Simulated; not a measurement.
# O6B2Na2, r2SCAN: a self-consistent calculation at fixed positions

Program: an electronic-structure code (development build), plane waves with its own PAW datasets. The cell is a known structure type with other elements put in, at an estimated volume. It was generated, and needn't be a real material.

## Input

Lengths are in Å, energies in eV and positions fractional. Keys for the starting density, mixing and convergence are left out.

```yaml
crystal:
  lattice:
    - [4.760226, 0.0, 0.0]
    - [-2.380113, 4.122478, 0.0]
    - [-2.380113, 1.374159, 5.100429]
  atoms:
    - { symbol: O, position: [0.96038, 0.75, 0.75] }
    - { symbol: O, position: [0.25, 0.46038, 0.75] }
    - { symbol: O, position: [0.53962, 0.03962, 0.75] }
    - { symbol: O, position: [0.03962, 0.25, 0.25] }
    - { symbol: O, position: [0.75, 0.53962, 0.25] }
    - { symbol: O, position: [0.46038, 0.96038, 0.25] }
    - { symbol: B, position: [0.25, 0.75, 0.75] }
    - { symbol: B, position: [0.75, 0.25, 0.25] }
    - { symbol: Na, position: [0.0, 0.0, 0.0] }
    - { symbol: Na, position: [0.5, 0.5, 0.5] }
kpoints:
  mp_grid: { grid: [5, 5, 4], shift: [0.0, 0.0, 0.5] }
magnetization:
  spin_polarized: false
scf:
  occupations: { method: cold, width: 0.0249 }
  lower_state_search: "off"
hamiltonian:
  pseudopotentials: { kind: paw }
  xc: r2scan
basis:
  ecutwfc: 500
```

## Result

- Free energy: -6698.2139 eV per cell, -669.8214 eV per atom (its zero depends on the PAW datasets)
- Energy extrapolated to zero smearing: -6698.2139 eV per cell
- Valence electrons: 60
- k-points at the start of the run: 30
- Spin: not polarised

Electrons near each atom are the smooth valence density's integral over a sphere (radii in Å: O 0.95, B 1.15, Na 1.40). The spheres may overlap, only waves up to 11 Å⁻¹ are summed, and the values aren't ionic charges.

| Atom | Electrons |
|---|---|
| O 1 | 5.69 |
| O 2 | 5.69 |
| O 3 | 5.69 |
| O 4 | 5.69 |
| O 5 | 5.69 |
| O 6 | 5.69 |
| B 7 | 5.29 |
| B 8 | 5.29 |
| Na 9 | 9.00 |
| Na 10 | 9.00 |

Long-wave Fourier components of the smooth valence density, as the integral over the cell of the density times exp(-iG·r), in electrons:

| h k l | d, Å | Re | Im |
|---|---|---|---|
| 1 0 -1 | 3.629 | 6.42 | 0.00 |
| 1 -1 0 | 3.629 | 6.42 | 0.00 |
| 0 1 1 | 3.629 | 6.42 | 0.00 |
| 0 1 -1 | 2.804 | 19.5 | 0.00 |
| 1 0 1 | 2.804 | 19.5 | 0.00 |
| 1 -1 -2 | 2.804 | 19.5 | 0.00 |
| 0 0 2 | 2.550 | -12.7 | 0.00 |
| 1 1 0 | 2.380 | 3.29 | 0.00 |
| 1 -2 -1 | 2.380 | 3.29 | 0.00 |
| 2 -1 -1 | 2.380 | 3.29 | 0.00 |
| 1 1 1 | 2.157 | -16.1 | 0.00 |
| 1 1 -1 | 2.157 | 16.1 | 0.00 |
| 1 -2 0 | 2.157 | -16.1 | 0.00 |
| 1 -2 -2 | 2.157 | 16.1 | 0.00 |

This state isn't known to be the ground state.
